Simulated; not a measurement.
# Ba2MnTeO6, PBE0: a self-consistent calculation at fixed positions

Program: an electronic-structure code (development build), plane waves with its own PAW datasets. The cell matches entry 4003663 of the Crystallography Open Database, at 1.012 times its volume per atom.

## Input

Lengths are in Å, energies in eV and positions fractional. Keys for the starting density, mixing and convergence are left out.

```yaml
crystal:
  lattice:
    - [0.0, 4.119181, 4.119181]
    - [4.119181, 0.0, 4.119181]
    - [4.119181, 4.119181, 0.0]
  atoms:
    - { symbol: Ba, position: [0.25, 0.25, 0.25] }
    - { symbol: Ba, position: [0.75, 0.75, 0.75] }
    - { symbol: Mn, position: [0.0, 0.0, 0.0] }
    - { symbol: Te, position: [0.5, 0.5, 0.5] }
    - { symbol: O, position: [0.73545, 0.26455, 0.26455] }
    - { symbol: O, position: [0.26455, 0.73545, 0.26455] }
    - { symbol: O, position: [0.26455, 0.73545, 0.73545] }
    - { symbol: O, position: [0.73545, 0.26455, 0.73545] }
    - { symbol: O, position: [0.26455, 0.26455, 0.73545] }
    - { symbol: O, position: [0.73545, 0.73545, 0.26455] }
kpoints:
  mp_grid: { grid: [2, 2, 2], shift: [0, 0, 0] }
magnetization:
  spin_polarized: false
scf:
  occupations: { method: fermi_dirac }
hamiltonian:
  pseudopotentials: { kind: paw }
  xc: pbe0
basis:
  ecutwfc: 420
```

## Result

The hybrid ran on the mesh above. Its free energy and density were then corrected to a 4×4×4 mesh, by adding the change that a PBE run showed between the two meshes.

- Free energy: -26193.0042 eV per cell, -2619.3004 eV per atom (its zero depends on the PAW datasets)
- Valence electrons: 87
- k-points at the start of the run: 3
- Spin: not polarised

Electrons near each atom are the smooth valence density's integral over a sphere (radii in Å: Ba 1.40, Mn 1.40, Te 1.40, O 0.95). The spheres may overlap, only waves up to 11 Å⁻¹ are summed, and the values aren't ionic charges.

| Atom | Electrons |
|---|---|
| Ba 1 | 7.36 |
| Ba 2 | 7.36 |
| Mn 3 | 14.19 |
| Te 4 | 15.22 |
| O 5 | 5.75 |
| O 6 | 5.75 |
| O 7 | 5.75 |
| O 8 | 5.75 |
| O 9 | 5.75 |
| O 10 | 5.75 |

Long-wave Fourier components of the smooth valence density, as its integral over the cell times exp(-iG·r), in electrons:

| h k l | d, Å | Re | Im |
|---|---|---|---|
| 0 0 1 | 4.756 | -2.58 | 0.00 |
| 0 1 0 | 4.756 | -2.58 | 0.00 |
| 1 0 0 | 4.756 | -2.58 | 0.00 |
| 1 1 1 | 4.756 | -2.58 | 0.00 |
| 0 1 1 | 4.119 | 23.2 | 0.00 |
| 1 0 1 | 4.119 | 23.2 | 0.00 |
| 1 1 0 | 4.119 | 23.2 | 0.00 |
| 0 1 -1 | 2.913 | 16.8 | 0.00 |
| 1 0 -1 | 2.913 | 16.8 | 0.00 |
| 1 1 2 | 2.913 | 16.8 | 0.00 |
| 1 2 1 | 2.913 | 16.8 | 0.00 |
| 1 -1 0 | 2.913 | 16.8 | 0.00 |
| 2 1 1 | 2.913 | 16.8 | 0.00 |
| 0 1 2 | 2.484 | 2.15 | 0.00 |

This state isn't known to be the ground state.
